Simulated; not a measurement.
# DyO6C3H3, PBE: a self-consistent calculation at fixed positions

Program: an electronic-structure code (development build), plane waves with its own PAW datasets. The cell is a slab in vacuum. It was generated, and needn't be a real material.

## Input

Lengths are in Å, energies in eV and positions fractional. Keys for the starting density, mixing and convergence are left out.

```yaml
crystal:
  lattice:
    - [4.002531, 0.0, 0.0]
    - [1.261642, -6.016073, 0.0]
    - [0.0, 0.0, 16.044878]
  atoms:
    - { symbol: Dy, position: [0.899854, 0.13407, 0.105249] }
    - { symbol: O, position: [0.013761, 0.733652, 0.105567] }
    - { symbol: O, position: [0.802855, 0.31429, 0.228656] }
    - { symbol: O, position: [0.310357, 0.791713, 0.297197] }
    - { symbol: O, position: [0.322821, 0.390938, 0.109025] }
    - { symbol: O, position: [0.445846, 0.0269, 0.026818] }
    - { symbol: O, position: [0.431152, 0.000777, 0.183914] }
    - { symbol: C, position: [0.283437, 0.591599, 0.100675] }
    - { symbol: C, position: [0.007564, 0.362257, 0.283306] }
    - { symbol: C, position: [0.528056, 0.866867, 0.25314] }
    - { symbol: H, position: [0.520393, 0.663558, 0.10326] }
    - { symbol: H, position: [0.272123, 0.32731, 0.265752] }
    - { symbol: H, position: [0.776488, 0.835081, 0.272736] }
kpoints:
  mp_grid: { grid: [5, 3, 1], shift: [0.0, 0.5, 0.0] }
magnetization:
  spin_polarized: false
scf:
  occupations: { method: fermi_dirac }
  lower_state_search: "off"
hamiltonian:
  pseudopotentials: { kind: paw }
  xc: pbe
basis:
  ecutwfc: 420
```

## Result

- Free energy: -14801.9009 eV per cell, -1138.6078 eV per atom (its zero depends on the PAW datasets)
- Energy extrapolated to zero smearing: -14801.4861 eV per cell
- Valence electrons: 71
- k-points at the start of the run: 8
- Spin: not polarised

Electrons near each atom are the smooth valence density's integral over a sphere (radii in Å: Dy 1.40, O 0.95, C 1.06, H 0.66). The spheres may overlap, only waves up to 11 Å⁻¹ are summed, and the values aren't ionic charges.

| Atom | Electrons |
|---|---|
| Dy 1 | 17.73 |
| O 2 | 5.97 |
| O 3 | 5.83 |
| O 4 | 5.83 |
| O 5 | 6.04 |
| O 6 | 5.35 |
| O 7 | 5.79 |
| C 8 | 5.80 |
| C 9 | 4.38 |
| C 10 | 5.11 |
| H 11 | 0.84 |
| H 12 | 0.85 |
| H 13 | 0.96 |

Long-wave Fourier components of the smooth valence density, as its integral over the cell times exp(-iG·r), in electrons:

| h k l | d, Å | Re | Im |
|---|---|---|---|
| 0 0 1 | 16.045 | 34.8 | -49.9 |
| 0 0 2 | 8.022 | -8.99 | -35.7 |
| 0 1 0 | 6.016 | 14.0 | -8.78 |
| 0 1 1 | 5.633 | 4.98 | -16.4 |
| 0 1 -1 | 5.633 | 15.1 | -1.66 |
| 0 0 3 | 5.348 | -8.41 | -14.2 |
| 0 1 2 | 4.813 | -8.43 | -10.2 |
| 0 1 -2 | 4.813 | 14.1 | 5.93 |
| 0 0 4 | 4.011 | -9.79 | -16.6 |
| 0 1 3 | 3.997 | -6.49 | 3.27 |
| 0 1 -3 | 3.997 | 5.31 | 11.1 |
| 1 0 0 | 3.917 | 3.69 | -2.38 |
| 1 0 1 | 3.805 | 3.02 | -2.61 |
| 1 0 -1 | 3.805 | 5.09 | 3.30 |

This state isn't known to be the ground state.
